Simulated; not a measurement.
# Zn2AgAuCsHgCl3, r2SCAN: a self-consistent calculation at fixed positions

Program: an electronic-structure code (development build), plane waves with its own PAW datasets. The cell is a stack of two films. It was generated, and needn't be a real material.

## Input

Lengths are in Å, energies in eV and positions fractional. Keys for the starting density, mixing and convergence are left out.

```yaml
crystal:
  lattice:
    - [5.867943, -0.009301, -0.087464]
    - [0.00784, -5.013138, -0.03989]
    - [-0.12726, 0.068859, 8.523784]
  atoms:
    - { symbol: Zn, position: [0.553583, 0.519152, 0.118214] }
    - { symbol: Zn, position: [0.024406, 0.561533, 0.119105] }
    - { symbol: Ag, position: [0.292129, 0.019984, 0.118735] }
    - { symbol: Au, position: [0.796965, 0.047706, 0.141959] }
    - { symbol: Cs, position: [0.557973, 0.956219, 0.797868] }
    - { symbol: Hg, position: [0.040682, 0.437507, 0.435162] }
    - { symbol: Cl, position: [0.560202, 0.434788, 0.467588] }
    - { symbol: Cl, position: [0.041124, 0.446519, 0.78446] }
    - { symbol: Cl, position: [0.042503, 0.94667, 0.451696] }
kpoints:
  mp_grid: { grid: [3, 4, 2], shift: [0.0, 0.5, 0.0] }
magnetization:
  spin_polarized: false
scf:
  occupations: { method: fermi_dirac, width: 0.0404 }
  lower_state_search: "off"
hamiltonian:
  pseudopotentials: { kind: paw }
  xc: r2scan
basis:
  ecutwfc: 500
```

## Result

- Free energy: -50187.4389 eV per cell, -5576.3821 eV per atom (its zero depends on the PAW datasets)
- Energy extrapolated to zero smearing: -50187.4266 eV per cell
- Valence electrons: 112
- k-points at the start of the run: 12
- Spin: not polarised

Electrons near each atom are the smooth valence density's integral over a sphere (radii in Å: Zn 1.40, Ag 1.40, Au 1.40, Cs 1.40, Hg 1.40, Cl 1.28). The spheres may overlap, only waves up to 11 Å⁻¹ are summed, and the values aren't ionic charges.

| Atom | Electrons |
|---|---|
| Zn 1 | 10.92 |
| Zn 2 | 10.97 |
| Ag 3 | 17.92 |
| Au 4 | 17.74 |
| Cs 5 | 6.69 |
| Hg 6 | 18.47 |
| Cl 7 | 6.16 |
| Cl 8 | 6.15 |
| Cl 9 | 6.23 |

Long-wave Fourier components of the smooth valence density, as its integral over the cell times exp(-iG·r), in electrons:

| h k l | d, Å | Re | Im |
|---|---|---|---|
| 0 0 1 | 8.520 | 14.9 | -38.3 |
| 1 0 0 | 5.866 | 17.5 | -1.45 |
| 0 1 0 | 5.013 | -3.36 | -8.57 |
| 1 0 -1 | 4.900 | -15.0 | 10.5 |
| 1 0 1 | 4.766 | -14.5 | -4.72 |
| 0 1 -1 | 4.351 | 23.5 | 8.80 |
| 0 1 1 | 4.291 | 16.6 | 1.86 |
| 0 0 2 | 4.260 | 10.4 | -28.1 |
| 1 1 0 | 3.816 | -11.7 | -2.69 |
| 1 -1 0 | 3.806 | -14.1 | 3.54 |
| 1 1 -1 | 3.524 | 3.87 | 6.22 |
| 1 0 -2 | 3.497 | 3.97 | -15.3 |
| 1 -1 -1 | 3.484 | 5.15 | -3.83 |
| 1 -1 1 | 3.465 | -3.48 | -8.22 |

This state isn't known to be the ground state.
